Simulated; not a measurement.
# SPr2Se2, PBE: a self-consistent calculation at fixed positions

Program: an electronic-structure code (development build), plane waves with its own PAW datasets. The cell is a known structure type with other elements put in, then strained and with its atoms displaced. It was generated, and needn't be a real material.

## Input

Lengths are in Å, energies in eV and positions fractional. Keys for the starting density, mixing and convergence are left out.

```yaml
crystal:
  lattice:
    - [2.104032, 3.643365, -0.002895]
    - [-2.101897, 3.642133, -0.005382]
    - [0.004373, -0.008405, 7.450277]
  atoms:
    - { symbol: S, position: [0.024645, 0.990683, 0.995584] }
    - { symbol: Pr, position: [0.347083, 0.315811, 0.277419] }
    - { symbol: Pr, position: [0.697293, 0.648712, 0.717959] }
    - { symbol: Se, position: [0.335837, 0.340182, 0.623776] }
    - { symbol: Se, position: [0.657425, 0.671315, 0.382533] }
kpoints:
  mp_grid: { grid: [5, 5, 3], shift: [0.0, 0.0, 0.0] }
magnetization:
  spin_polarized: false
scf:
  occupations: { method: fermi_dirac }
  lower_state_search: "off"
hamiltonian:
  pseudopotentials: { kind: paw }
  xc: pbe
basis:
  ecutwfc: 420
```

## Result

- Free energy: -25713.2322 eV per cell, -5142.6464 eV per atom (its zero depends on the PAW datasets)
- Energy extrapolated to zero smearing: -25712.8550 eV per cell
- Valence electrons: 64
- k-points at the start of the run: 38
- Spin: not polarised

Electrons near each atom are the smooth valence density's integral over a sphere (radii in Å: S 1.32, Pr 1.40, Se 1.40). The spheres may overlap, only waves up to 11 Å⁻¹ are summed, and the values aren't ionic charges.

| Atom | Electrons |
|---|---|
| S 1 | 5.21 |
| Pr 2 | 10.81 |
| Pr 3 | 10.88 |
| Se 4 | 15.71 |
| Se 5 | 15.71 |

Long-wave Fourier components of the smooth valence density, as its integral over the cell times exp(-iG·r), in electrons:

| h k l | d, Å | Re | Im |
|---|---|---|---|
| 0 0 1 | 7.450 | -20.5 | 0.53 |
| 0 0 2 | 3.725 | -8.59 | -0.25 |
| 1 0 0 | 3.643 | -15.9 | 0.09 |
| 1 1 0 | 3.643 | -15.6 | 0.03 |
| 0 1 0 | 3.642 | -16.0 | -0.14 |
| 1 1 -1 | 3.275 | 15.8 | 0.12 |
| 0 1 -1 | 3.275 | 9.74 | 1.37 |
| 1 0 -1 | 3.273 | 10.5 | -2.64 |
| 1 0 1 | 3.273 | 15.6 | 0.90 |
| 1 1 1 | 3.270 | 8.41 | -0.15 |
| 0 1 1 | 3.269 | 15.8 | -2.20 |
| 1 1 -2 | 2.607 | -8.70 | -1.17 |
| 0 1 -2 | 2.607 | 19.7 | 0.13 |
| 1 0 -2 | 2.605 | 18.8 | 0.50 |

This state isn't known to be the ground state.
